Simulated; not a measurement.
# PtBiMn, r2SCANh: a self-consistent calculation at fixed positions

Program: an electronic-structure code (development build), plane waves with its own PAW datasets. The cell is a known structure type with other elements put in, then strained and with its atoms displaced. It was generated, and needn't be a real material.

## Input

Lengths are in Å, energies in eV and positions fractional. Keys for the starting density, mixing and convergence are left out.

```yaml
crystal:
  lattice:
    - [0.008271, 3.277931, 3.276799]
    - [3.24731, -0.008999, 3.294069]
    - [3.183554, 3.231445, 0.054757]
  atoms:
    - { symbol: Pt, position: [0.252323, 0.254476, 0.254028] }
    - { symbol: Bi, position: [0.987552, 0.012318, 0.997983] }
    - { symbol: Mn, position: [0.495356, 0.499013, 0.499412], spin: 4.5 }
kpoints:
  mp_grid: { grid: [3, 3, 3], shift: [0, 0, 0] }
magnetization:
  spin_polarized: true
scf:
  occupations: { method: fermi_dirac }
hamiltonian:
  pseudopotentials: { kind: paw }
  xc: r2scanh
basis:
  ecutwfc: 500
```

## Result

The hybrid ran on the mesh above. Its free energy and density were then corrected to a 5×5×5 mesh, by adding the change that an r2SCAN run showed between the two meshes.

- Free energy: -28850.2035 eV per cell, -9616.7345 eV per atom (its zero depends on the PAW datasets)
- Valence electrons: 48
- k-points at the start of the run: 14
- Spin: collinear
- Total spin moment of the cell: about 4.5 μB

Electrons near each atom are the smooth valence density's integral over a sphere (radii in Å: Pt 1.40, Bi 1.40, Mn 1.40). The spheres may overlap, only waves up to 11 Å⁻¹ are summed, and the values aren't ionic charges. The spin moments are the program's own, from other spheres that don't overlap.

| Atom | Electrons | Spin moment, μB |
|---|---|---|
| Pt 1 | 17.12 | 0.13 |
| Bi 2 | 12.90 | -0.03 |
| Mn 3 | 13.85 | 4.43 |

Long-wave Fourier components of the smooth valence density, as its integral over the cell times exp(-iG·r), in electrons:

| h k l | d, Å | Re | Im |
|---|---|---|---|
| 0 1 0 | 3.779 | -2.25 | -13.9 |
| 1 1 1 | 3.764 | -0.96 | 12.7 |
| 1 0 0 | 3.752 | -2.09 | -12.6 |
| 0 0 1 | 3.681 | -2.25 | -12.7 |
| 1 0 1 | 3.259 | 7.59 | 1.59 |
| 1 1 0 | 3.257 | 7.62 | 0.90 |
| 0 1 1 | 3.210 | 7.56 | 0.18 |
| 2 1 1 | 2.317 | 22.2 | 0.43 |
| 1 2 1 | 2.312 | 22.1 | -0.73 |
| 1 -1 0 | 2.307 | 22.1 | 1.16 |
| 0 1 -1 | 2.290 | 21.9 | -0.49 |
| 1 1 2 | 2.267 | 21.6 | -0.23 |
| 1 0 -1 | 2.261 | 21.6 | 0.65 |
| 2 2 1 | 1.977 | -3.86 | -6.62 |

This state isn't known to be the ground state.
